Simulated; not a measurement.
# LaN, PBE: a self-consistent calculation at fixed positions

Program: an electronic-structure code (development build), plane waves with its own PAW datasets. The cell is a known structure type with other elements put in, at an estimated volume. It was generated, and needn't be a real material.

## Input

Lengths are in Å, energies in eV and positions fractional. Keys for the starting density, mixing and convergence are left out.

```yaml
crystal:
  lattice:
    - [3.414323, 0.0, 0.0]
    - [0.0, 3.414323, 0.0]
    - [0.0, 0.0, 3.414323]
  atoms:
    - { symbol: La, position: [0.5, 0.5, 0.5] }
    - { symbol: "N", position: [0.0, 0.0, 0.0] }
kpoints:
  mp_grid: { grid: [5, 5, 5], shift: [0.5, 0.5, 0.5] }
magnetization:
  spin_polarized: false
scf:
  occupations: { method: fermi_dirac, width: 0.0853 }
  lower_state_search: "off"
hamiltonian:
  pseudopotentials: { kind: paw }
  xc: pbe
basis:
  ecutwfc: 420
```

## Result

- Free energy: -6634.9920 eV per cell, -3317.4960 eV per atom (its zero depends on the PAW datasets)
- Energy extrapolated to zero smearing: -6634.9899 eV per cell
- Valence electrons: 16
- k-points at the start of the run: 10
- Spin: not polarised

Electrons near each atom are the smooth valence density's integral over a sphere (radii in Å: La 1.40, N 1.02). The spheres may overlap, only waves up to 11 Å⁻¹ are summed, and the values aren't ionic charges.

| Atom | Electrons |
|---|---|
| La 1 | 8.16 |
| N 2 | 4.53 |

Long-wave Fourier components of the smooth valence density, as its integral over the cell times exp(-iG·r), in electrons:

| h k l | d, Å | Re | Im |
|---|---|---|---|
| 0 0 1 | 3.414 | -0.98 | 0.00 |
| 0 1 0 | 3.414 | -0.98 | 0.00 |
| 1 0 0 | 3.414 | -0.98 | 0.00 |
| 0 1 1 | 2.414 | 5.27 | 0.00 |
| 0 1 -1 | 2.414 | 5.27 | 0.00 |
| 1 0 1 | 2.414 | 5.27 | 0.00 |
| 1 0 -1 | 2.414 | 5.27 | 0.00 |
| 1 1 0 | 2.414 | 5.27 | 0.00 |
| 1 -1 0 | 2.414 | 5.27 | 0.00 |
| 1 1 1 | 1.971 | 0.40 | 0.00 |
| 1 1 -1 | 1.971 | 0.40 | 0.00 |
| 1 -1 1 | 1.971 | 0.40 | 0.00 |
| 1 -1 -1 | 1.971 | 0.40 | 0.00 |
| 0 0 2 | 1.707 | 1.91 | 0.00 |

This state isn't known to be the ground state.
